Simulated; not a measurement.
# Pt3S4Cs2, PBE: a self-consistent calculation at fixed positions

Program: an electronic-structure code (development build), plane waves with its own PAW datasets. The cell is disordered. It was generated, and needn't be a real material.

## Input

Lengths are in Å, energies in eV and positions fractional. Keys for the starting density, mixing and convergence are left out.

```yaml
crystal:
  lattice:
    - [6.624426, 0.682469, 0.289491]
    - [0.15442, 5.662481, 1.752227]
    - [-1.068324, -4.559393, 5.303104]
  atoms:
    - { symbol: Pt, position: [0.398583, 0.684213, 0.948711] }
    - { symbol: S, position: [0.631382, 0.919988, 0.855426] }
    - { symbol: S, position: [0.588394, 0.547606, 0.563654] }
    - { symbol: S, position: [0.802483, 0.690234, 0.417511] }
    - { symbol: S, position: [0.765087, 0.070303, 0.370203] }
    - { symbol: Pt, position: [0.186315, 0.628839, 0.482867] }
    - { symbol: Pt, position: [0.958524, 0.605309, 0.755349] }
    - { symbol: Cs, position: [0.338632, 0.123282, 0.538352] }
    - { symbol: Cs, position: [0.027416, 0.219319, 0.013668] }
kpoints:
  mp_grid: { grid: [3, 4, 3], shift: [0.0, 0.5, 0.5] }
magnetization:
  spin_polarized: false
scf:
  occupations: { method: fermi_dirac }
  lower_state_search: "off"
hamiltonian:
  pseudopotentials: { kind: paw }
  xc: pbe
basis:
  ecutwfc: 420
```

## Result

- Free energy: -52515.0504 eV per cell, -5835.0056 eV per atom (its zero depends on the PAW datasets)
- Energy extrapolated to zero smearing: -52514.9104 eV per cell
- Valence electrons: 96
- k-points at the start of the run: 18
- Spin: not polarised

Electrons near each atom are the smooth valence density's integral over a sphere (radii in Å: Pt 1.40, S 1.32, Cs 1.40). The spheres may overlap, only waves up to 11 Å⁻¹ are summed, and the values aren't ionic charges.

| Atom | Electrons |
|---|---|
| Pt 1 | 16.64 |
| S 2 | 5.16 |
| S 3 | 5.21 |
| S 4 | 5.21 |
| S 5 | 5.06 |
| Pt 6 | 16.83 |
| Pt 7 | 16.77 |
| Cs 8 | 6.75 |
| Cs 9 | 6.71 |

Long-wave Fourier components of the smooth valence density, as the integral over the cell of the density times exp(-iG·r), in electrons:

| h k l | d, Å | Re | Im |
|---|---|---|---|
| 1 0 0 | 6.536 | 6.51 | -11.2 |
| 0 0 1 | 6.425 | -9.29 | 20.1 |
| 0 1 0 | 5.426 | -20.8 | 29.9 |
| 0 1 -1 | 5.254 | 19.7 | 11.2 |
| 1 0 -1 | 4.947 | -8.40 | -1.47 |
| 1 1 -1 | 4.523 | 7.42 | -9.79 |
| 1 1 0 | 4.327 | -3.01 | 6.72 |
| 1 0 1 | 4.287 | -7.59 | 6.23 |
| 1 -1 0 | 4.038 | -16.9 | 10.9 |
| 1 -1 1 | 3.770 | 11.8 | 10.5 |
| 0 1 1 | 3.532 | -6.08 | -10.7 |
| 0 1 -2 | 3.392 | 9.97 | 5.95 |
| 1 1 -2 | 3.282 | 25.9 | -7.90 |
| 2 0 0 | 3.268 | 3.10 | 7.34 |

This state isn't known to be the ground state.
